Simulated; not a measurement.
# Ni2Pd6O8, r2SCAN: a self-consistent calculation at fixed positions

Program: an electronic-structure code (development build), plane waves with its own PAW datasets. The cell is a known structure type with other elements put in, at an estimated volume. It was generated, and needn't be a real material.

## Input

Lengths are in Å, energies in eV and positions fractional. Keys for the starting density, mixing and convergence are left out.

```yaml
crystal:
  lattice:
    - [5.422101, 0.0, 0.0]
    - [0.0, 5.422101, 0.0]
    - [0.0, 0.0, 5.422101]
  atoms:
    - { symbol: Ni, position: [0.0, 0.0, 0.0], spin: 2.0 }
    - { symbol: Ni, position: [0.5, 0.5, 0.5], spin: 2.0 }
    - { symbol: Pd, position: [0.25, 0.0, 0.5], spin: 1.0 }
    - { symbol: Pd, position: [0.5, 0.75, 0.0], spin: 1.0 }
    - { symbol: Pd, position: [0.75, 0.0, 0.5], spin: 1.0 }
    - { symbol: Pd, position: [0.5, 0.25, 0.0], spin: 1.0 }
    - { symbol: Pd, position: [0.0, 0.5, 0.75], spin: 1.0 }
    - { symbol: Pd, position: [0.0, 0.5, 0.25], spin: 1.0 }
    - { symbol: O, position: [0.25, 0.25, 0.25] }
    - { symbol: O, position: [0.25, 0.75, 0.75] }
    - { symbol: O, position: [0.75, 0.75, 0.25] }
    - { symbol: O, position: [0.75, 0.25, 0.75] }
    - { symbol: O, position: [0.75, 0.75, 0.75] }
    - { symbol: O, position: [0.75, 0.25, 0.25] }
    - { symbol: O, position: [0.25, 0.25, 0.75] }
    - { symbol: O, position: [0.25, 0.75, 0.25] }
kpoints:
  mp_grid: { grid: [4, 4, 4], shift: [0.5, 0.5, 0.5] }
magnetization:
  spin_polarized: true
scf:
  occupations: { method: fermi_dirac }
hamiltonian:
  pseudopotentials: { kind: paw }
  xc: r2scan
basis:
  ecutwfc: 500
```

## Result

- Free energy: -58138.5579 eV per cell, -3633.6599 eV per atom (its zero depends on the PAW datasets)
- Energy extrapolated to zero smearing: -58138.4520 eV per cell
- Valence electrons: 192
- k-points at the start of the run: 32 (the crystal's symmetry wasn't imposed)
- Spin: collinear
- Total spin moment of the cell: about 3.7 μB

Electrons near each atom are the smooth valence density's integral over a sphere (radii in Å: Ni 1.38, Pd 1.40, O 0.95). The spheres may overlap, only waves up to 11 Å⁻¹ are summed, and the values aren't ionic charges. The spin moments are the program's own, from other spheres that don't overlap.

| Atom | Electrons | Spin moment, μB |
|---|---|---|
| Ni 1 | 17.13 | 1.48 |
| Ni 2 | 17.13 | 1.48 |
| Pd 3 | 18.25 | 0.04 |
| Pd 4 | 18.25 | 0.04 |
| Pd 5 | 18.25 | 0.04 |
| Pd 6 | 18.25 | 0.04 |
| Pd 7 | 18.25 | 0.04 |
| Pd 8 | 18.25 | 0.04 |
| O 9 | 5.85 | 0.04 |
| O 10 | 5.85 | 0.06 |
| O 11 | 5.85 | 0.04 |
| O 12 | 5.85 | 0.06 |
| O 13 | 5.85 | 0.04 |
| O 14 | 5.85 | 0.06 |
| O 15 | 5.85 | 0.04 |
| O 16 | 5.85 | 0.06 |

Long-wave Fourier components of the smooth valence density, as its integral over the cell times exp(-iG·r), in electrons:

| h k l | d, Å | Re | Im |
|---|---|---|---|
| 0 1 1 | 3.834 | 2.56 | 0.00 |
| 0 1 -1 | 3.834 | 2.56 | 0.00 |
| 1 0 1 | 3.834 | 2.56 | 0.00 |
| 1 0 -1 | 3.834 | 2.56 | 0.00 |
| 1 1 0 | 3.834 | 2.55 | 0.00 |
| 1 -1 0 | 3.834 | 2.57 | 0.00 |
| 0 0 2 | 2.711 | 14.5 | 0.00 |
| 0 2 0 | 2.711 | 14.5 | 0.00 |
| 2 0 0 | 2.711 | 14.5 | 0.00 |
| 0 1 2 | 2.425 | 38.0 | 0.00 |
| 0 1 -2 | 2.425 | 38.0 | 0.00 |
| 0 2 1 | 2.425 | -38.0 | 0.00 |
| 0 2 -1 | 2.425 | -38.0 | 0.00 |
| 1 0 2 | 2.425 | -38.0 | 0.00 |

This state isn't known to be the ground state.
